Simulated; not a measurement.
# Ce2In2Se8Cd2, PBEsol: a self-consistent calculation at fixed positions

Program: an electronic-structure code (development build), plane waves with its own PAW datasets. The cell is a known structure type with other elements put in, at an estimated volume. It was generated, and needn't be a real material.

## Input

Lengths are in Å, energies in eV and positions fractional. Keys for the starting density, mixing and convergence are left out.

```yaml
crystal:
  lattice:
    - [-10.84906, 0.0, 0.0]
    - [0.0, -5.361469, 3.366967]
    - [0.0, 5.361469, 3.366967]
  atoms:
    - { symbol: Ce, position: [0.5, 0.64195, 0.64195] }
    - { symbol: Ce, position: [0.0, 0.64195, 0.64195] }
    - { symbol: In, position: [0.25, 0.93498, 0.37542] }
    - { symbol: In, position: [0.75, 0.37542, 0.93498] }
    - { symbol: Se, position: [0.25, 0.33542, 0.46238] }
    - { symbol: Se, position: [0.75, 0.46238, 0.33542] }
    - { symbol: Se, position: [0.42509, 0.71081, 0.17155] }
    - { symbol: Se, position: [0.57491, 0.17155, 0.71081] }
    - { symbol: Se, position: [0.07491, 0.71081, 0.17155] }
    - { symbol: Se, position: [0.92509, 0.17155, 0.71081] }
    - { symbol: Se, position: [0.75, 0.75185, 0.92877] }
    - { symbol: Se, position: [0.25, 0.92877, 0.75185] }
    - { symbol: Cd, position: [0.25, 0.3709, 0.03446] }
    - { symbol: Cd, position: [0.75, 0.03446, 0.3709] }
kpoints:
  mp_grid: { grid: [2, 3, 3], shift: [0.0, 0.0, 0.0] }
magnetization:
  spin_polarized: false
scf:
  occupations: { method: fermi_dirac }
  lower_state_search: "off"
hamiltonian:
  pseudopotentials: { kind: paw }
  xc: pbesol
basis:
  ecutwfc: 420
```

## Result

- Free energy: -83792.7726 eV per cell, -5985.1980 eV per atom (its zero depends on the PAW datasets)
- Energy extrapolated to zero smearing: -83792.4194 eV per cell
- Valence electrons: 218
- k-points at the start of the run: 8
- Spin: not polarised

Electrons near each atom are the smooth valence density's integral over a sphere (radii in Å: Ce 1.40, In 1.40, Se 1.40, Cd 1.40). The spheres may overlap, only waves up to 11 Å⁻¹ are summed, and the values aren't ionic charges.

| Atom | Electrons |
|---|---|
| Ce 1 | 9.16 |
| Ce 2 | 9.16 |
| In 3 | 11.96 |
| In 4 | 11.96 |
| Se 5 | 15.12 |
| Se 6 | 15.12 |
| Se 7 | 15.09 |
| Se 8 | 15.09 |
| Se 9 | 15.09 |
| Se 10 | 15.09 |
| Se 11 | 15.15 |
| Se 12 | 15.15 |
| Cd 13 | 18.70 |
| Cd 14 | 18.70 |

Long-wave Fourier components of the smooth valence density, as its integral over the cell times exp(-iG·r), in electrons:

| h k l | d, Å | Re | Im |
|---|---|---|---|
| 0 0 1 | 5.703 | -5.23 | 1.11 |
| 0 1 0 | 5.703 | -5.23 | 1.11 |
| 2 0 0 | 5.425 | -62.3 | 0.00 |
| 0 1 -1 | 5.362 | -43.3 | 0.00 |
| 1 1 0 | 5.048 | 9.44 | 1.89 |
| 1 -1 0 | 5.048 | -9.44 | 1.89 |
| 1 0 1 | 5.048 | -9.44 | -1.89 |
| 1 0 -1 | 5.048 | 9.44 | -1.89 |
| 1 1 -1 | 4.807 | -20.2 | 0.00 |
| 1 -1 1 | 4.807 | 20.2 | 0.00 |
| 2 0 1 | 3.930 | -3.90 | 24.6 |
| 2 0 -1 | 3.930 | -3.90 | -24.6 |
| 2 1 0 | 3.930 | -3.90 | 24.6 |
| 2 -1 0 | 3.930 | -3.90 | -24.6 |

This state isn't known to be the ground state.
